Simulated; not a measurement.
# O8Pb4Bi4Cl4, a composed functional: a self-consistent calculation at fixed positions

Program: an electronic-structure code (development build), plane waves with its own PAW datasets. The cell is a crystal's, with a point defect. It was generated, and needn't be a real material.

## Input

Lengths are in Å, energies in eV and positions fractional. Keys for the starting density, mixing and convergence are left out.

```yaml
crystal:
  lattice:
    - [-5.573204, -5.492087, -0.029709]
    - [5.611623, -5.530864, 0.026696]
    - [2.827344, -0.008016, 6.135908]
  atoms:
    - { symbol: O, position: [0.601717, 0.175647, 0.775669] }
    - { symbol: Pb, position: [0.048389, 0.658009, 0.790218] }
    - { symbol: Pb, position: [0.923589, 0.328658, 0.239603] }
    - { symbol: Pb, position: [0.453577, 0.793463, 0.263809] }
    - { symbol: Bi, position: [0.410228, 0.314299, 0.173161] }
    - { symbol: Bi, position: [0.913365, 0.841007, 0.183503] }
    - { symbol: Bi, position: [0.08974, 0.18663, 0.778025] }
    - { symbol: Bi, position: [0.569799, 0.704911, 0.810473] }
    - { symbol: Cl, position: [0.722145, 0.005526, 0.461638] }
    - { symbol: Cl, position: [0.245279, 0.509977, 0.478414] }
    - { symbol: Cl, position: [0.247294, 0.003781, 0.5164] }
    - { symbol: Cl, position: [0.770361, 0.473196, 0.525144] }
    - { symbol: Pb, position: [0.834923, 0.143457, 0.951671] }
    - { symbol: O, position: [0.393849, 0.620677, 0.983896] }
    - { symbol: O, position: [0.379232, 0.114428, 0.998977] }
    - { symbol: O, position: [0.881301, 0.649949, 0.978749] }
    - { symbol: O, position: [0.595633, 0.409946, 0.979531] }
    - { symbol: O, position: [0.139314, 0.884842, 0.023468] }
    - { symbol: O, position: [0.153064, 0.366107, 0.021432] }
    - { symbol: O, position: [0.644038, 0.872996, 0.988848] }
kpoints:
  mp_grid: { grid: [3, 3, 3], shift: [0.5, 0.5, 0.5] }
magnetization:
  spin_polarized: false
scf:
  occupations: { method: fermi_dirac }
  lower_state_search: "off"
hamiltonian:
  pseudopotentials: { kind: paw }
  xc: { exchange: { slater: 0.22, pbe: 0.78 }, correlation: lda }
basis:
  ecutwfc: 420
```

## Result

- Free energy: -106180.3340 eV per cell, -5309.0167 eV per atom (its zero depends on the PAW datasets)
- Energy extrapolated to zero smearing: -106180.2650 eV per cell
- Valence electrons: 192
- k-points at the start of the run: 14
- Spin: not polarised

Electrons near each atom are the smooth valence density's integral over a sphere (radii in Å: O 0.95, Pb 1.40, Bi 1.40, Cl 1.28). The spheres may overlap, only waves up to 11 Å⁻¹ are summed, and the values aren't ionic charges.

| Atom | Electrons |
|---|---|
| O 1 | 5.60 |
| Pb 2 | 12.02 |
| Pb 3 | 11.92 |
| Pb 4 | 11.81 |
| Bi 5 | 12.97 |
| Bi 6 | 13.02 |
| Bi 7 | 12.75 |
| Bi 8 | 13.00 |
| Cl 9 | 6.24 |
| Cl 10 | 6.20 |
| Cl 11 | 6.20 |
| Cl 12 | 6.23 |
| Pb 13 | 12.90 |
| O 14 | 5.68 |
| O 15 | 5.57 |
| O 16 | 5.71 |
| O 17 | 5.60 |
| O 18 | 5.57 |
| O 19 | 5.76 |
| O 20 | 5.76 |

Long-wave Fourier components of the smooth valence density, as the integral over the cell of the density times exp(-iG·r), in electrons:

| h k l | d, Å | Re | Im |
|---|---|---|---|
| 0 1 0 | 7.485 | 0.89 | 0.32 |
| 1 0 0 | 7.436 | 5.78 | 5.58 |
| 0 0 1 | 6.122 | 47.9 | -1.12 |
| 0 1 1 | 5.688 | -0.20 | -2.66 |
| 1 0 -1 | 5.669 | 1.73 | -1.08 |
| 1 1 0 | 5.511 | -2.09 | -3.71 |
| 1 -1 -1 | 5.106 | 14.0 | 1.75 |
| 1 -1 0 | 5.067 | 6.75 | 14.1 |
| 0 1 -1 | 4.147 | 2.41 | 0.68 |
| 1 0 1 | 4.137 | -1.44 | 9.28 |
| 1 1 -1 | 4.097 | -4.39 | 8.99 |
| 1 1 1 | 4.095 | 9.12 | 7.82 |
| 0 2 1 | 3.757 | 25.8 | -2.78 |
| 0 2 0 | 3.743 | -27.4 | -0.14 |

This state isn't known to be the ground state.
